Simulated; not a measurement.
# SbPd3, PBE0: a self-consistent calculation at fixed positions

Program: an electronic-structure code (development build), plane waves with its own PAW datasets. The cell is a known structure type with other elements put in, at an estimated volume. It was generated, and needn't be a real material.

## Input

Lengths are in Å, energies in eV and positions fractional. Keys for the starting density, mixing and convergence are left out.

```yaml
crystal:
  lattice:
    - [0.0, 2.951743, 0.0]
    - [2.951743, 0.0, 0.0]
    - [1.475871, 1.475871, -3.77374]
  atoms:
    - { symbol: Sb, position: [0.0, 0.0, 0.0], spin: 0.0 }
    - { symbol: Pd, position: [0.5, 0.5, 0.0], spin: 1.0 }
    - { symbol: Pd, position: [0.75, 0.25, 0.5], spin: 1.0 }
    - { symbol: Pd, position: [0.25, 0.75, 0.5], spin: 1.0 }
kpoints:
  mp_grid: { grid: [4, 4, 3], shift: [0, 0, 0] }
magnetization:
  spin_polarized: true
scf:
  occupations: { method: fermi_dirac }
hamiltonian:
  pseudopotentials: { kind: paw }
  xc: pbe0
basis:
  ecutwfc: 420
```

## Result

The hybrid ran on the mesh above. Its free energy and density were then corrected to a 7×7×5 mesh, by adding the change that a PBE run showed between the two meshes.

- Free energy: -27378.1100 eV per cell, -6844.5275 eV per atom (its zero depends on the PAW datasets)
- Valence electrons: 69
- k-points at the start of the run: 17
- Spin: collinear, with every site's spin moment under 0.01 μB

Electrons near each atom are the smooth valence density's integral over a sphere (radii in Å: Sb 1.40, Pd 1.40). The spheres may overlap, only waves up to 11 Å⁻¹ are summed, and the values aren't ionic charges.

| Atom | Electrons |
|---|---|
| Sb 1 | 16.77 |
| Pd 2 | 20.80 |
| Pd 3 | 21.00 |
| Pd 4 | 21.00 |

Long-wave Fourier components of the smooth valence density, as its integral over the cell times exp(-iG·r), in electrons:

| h k l | d, Å | Re | Im |
|---|---|---|---|
| 0 0 1 | 3.774 | -3.17 | 0.00 |
| 0 1 0 | 2.749 | -2.64 | 0.00 |
| 0 1 1 | 2.749 | -2.64 | 0.00 |
| 1 0 0 | 2.749 | -2.64 | 0.00 |
| 1 0 1 | 2.749 | -2.64 | 0.00 |
| 1 -1 0 | 2.087 | -1.83 | 0.00 |
| 1 1 1 | 2.087 | -1.84 | 0.00 |
| 0 1 2 | 1.915 | -1.49 | 0.00 |
| 0 1 -1 | 1.915 | -1.49 | 0.00 |
| 1 0 2 | 1.915 | -1.49 | 0.00 |
| 1 0 -1 | 1.915 | -1.49 | 0.00 |
| 0 0 2 | 1.887 | 25.8 | 0.00 |
| 1 1 2 | 1.827 | 24.6 | 0.00 |
| 1 -1 1 | 1.827 | 24.6 | 0.00 |

This state isn't known to be the ground state.
